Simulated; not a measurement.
# Ca2Cl2Se2, a composed functional: a self-consistent calculation at fixed positions

Program: an electronic-structure code (development build), plane waves with its own PAW datasets. The cell is a known structure type with other elements put in, at an estimated volume. It was generated, and needn't be a real material.

## Input

Lengths are in Å, energies in eV and positions fractional. Keys for the starting density, mixing and convergence are left out.

```yaml
crystal:
  lattice:
    - [4.153083, 0.0, 0.0]
    - [0.0, 4.153083, 0.0]
    - [0.0, 0.0, 7.271629]
  atoms:
    - { symbol: Ca, position: [0.25, 0.25, 0.1962] }
    - { symbol: Ca, position: [0.75, 0.75, 0.8038] }
    - { symbol: Cl, position: [0.25, 0.25, 0.6432] }
    - { symbol: Cl, position: [0.75, 0.75, 0.3568] }
    - { symbol: Se, position: [0.75, 0.25, 0.0] }
    - { symbol: Se, position: [0.25, 0.75, 0.0] }
kpoints:
  mp_grid: { grid: [3, 3, 2], shift: [0, 0, 0] }
magnetization:
  spin_polarized: false
scf:
  occupations: { method: fermi_dirac, width: 0.0293 }
hamiltonian:
  pseudopotentials: { kind: paw }
  xc:
    exchange: hjs_pbesol
    correlation: pbesol
    exx: { coeff: 0.224, omega: 0.185 }
basis:
  ecutwfc: 420
```

## Result

The hybrid ran on the mesh above. Its free energy and density were then corrected to a 4×4×3 mesh, by adding the change that a PBEsol run showed between the two meshes.

- Free energy: -16613.5118 eV per cell, -2768.9186 eV per atom (its zero depends on the PAW datasets)
- Valence electrons: 66
- k-points at the start of the run: 6
- Spin: not polarised

Electrons near each atom are the smooth valence density's integral over a sphere (radii in Å: Ca 1.40, Cl 1.28, Se 1.40). The spheres may overlap, only waves up to 11 Å⁻¹ are summed, and the values aren't ionic charges.

| Atom | Electrons |
|---|---|
| Ca 1 | 8.83 |
| Ca 2 | 8.83 |
| Cl 3 | 6.22 |
| Cl 4 | 6.22 |
| Se 5 | 15.27 |
| Se 6 | 15.27 |

Long-wave Fourier components of the smooth valence density, as its integral over the cell times exp(-iG·r), in electrons:

| h k l | d, Å | Re | Im |
|---|---|---|---|
| 0 0 1 | 7.272 | 27.5 | 0.00 |
| 0 0 2 | 3.636 | 12.1 | 0.00 |
| 0 1 1 | 3.606 | -5.14 | 0.00 |
| 0 1 -1 | 3.606 | 5.14 | 0.00 |
| 1 0 1 | 3.606 | -5.14 | 0.00 |
| 1 0 -1 | 3.606 | 5.14 | 0.00 |
| 1 1 0 | 2.937 | 3.74 | 0.00 |
| 1 -1 0 | 2.937 | -3.74 | 0.00 |
| 0 1 2 | 2.736 | -12.6 | 0.00 |
| 0 1 -2 | 2.736 | 12.6 | 0.00 |
| 1 0 2 | 2.736 | -12.6 | 0.00 |
| 1 0 -2 | 2.736 | 12.6 | 0.00 |
| 1 1 1 | 2.723 | 20.8 | 0.00 |
| 1 1 -1 | 2.723 | 20.8 | 0.00 |

This state isn't known to be the ground state.
